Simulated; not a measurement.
# H2Y, r2SCAN: a self-consistent calculation at fixed positions

Program: an electronic-structure code (development build), plane waves with its own PAW datasets. The cell is a known structure type with other elements put in, then strained and with its atoms displaced. It was generated, and needn't be a real material.

## Input

Lengths are in Å, energies in eV and positions fractional. Keys for the starting density, mixing and convergence are left out.

```yaml
crystal:
  lattice:
    - [-0.019868, 2.606752, 2.665499]
    - [2.603354, -0.078562, 2.724193]
    - [2.54744, 2.609532, -0.022648]
  atoms:
    - { symbol: H, position: [0.246919, 0.241399, 0.260972] }
    - { symbol: H, position: [0.751485, 0.746575, 0.770693] }
    - { symbol: "Y", position: [0.98674, 0.011943, 0.012955] }
kpoints:
  mp_grid: { grid: [6, 6, 6], shift: [0.5, 0.5, 0.0] }
magnetization:
  spin_polarized: false
scf:
  occupations: { method: fermi_dirac }
  lower_state_search: "off"
hamiltonian:
  pseudopotentials: { kind: paw }
  xc: r2scan
basis:
  ecutwfc: 500
```

## Result

- Free energy: -3893.9790 eV per cell, -1297.9930 eV per atom (its zero depends on the PAW datasets)
- Energy extrapolated to zero smearing: -3893.9652 eV per cell
- Valence electrons: 13
- k-points at the start of the run: 108
- Spin: not polarised

Electrons near each atom are the smooth valence density's integral over a sphere (radii in Å: H 0.66, Y 1.40). The spheres may overlap, only waves up to 11 Å⁻¹ are summed, and the values aren't ionic charges.

| Atom | Electrons |
|---|---|
| H 1 | 0.69 |
| H 2 | 0.69 |
| Y 3 | 8.82 |

Long-wave Fourier components of the smooth valence density, as the integral over the cell of the density times exp(-iG·r), in electrons:

| h k l | d, Å | Re | Im |
|---|---|---|---|
| 0 1 0 | 3.128 | 5.45 | -0.41 |
| 0 0 1 | 3.040 | 5.28 | -0.43 |
| 1 0 0 | 3.039 | 5.26 | 0.44 |
| 1 1 1 | 3.007 | 5.07 | -0.37 |
| 1 1 0 | 2.705 | 3.24 | -0.02 |
| 1 0 1 | 2.646 | 3.14 | 0.14 |
| 0 1 1 | 2.584 | 2.98 | -0.60 |
| 0 1 -1 | 1.921 | 3.57 | 0.15 |
| 1 2 1 | 1.881 | 3.38 | -0.39 |
| 1 -1 0 | 1.876 | 3.37 | 0.36 |
| 2 1 1 | 1.864 | 3.33 | -0.02 |
| 1 0 -1 | 1.857 | 3.28 | 0.49 |
| 1 1 2 | 1.823 | 3.13 | -0.49 |
| 1 2 0 | 1.645 | 1.71 | -0.12 |

This state isn't known to be the ground state.
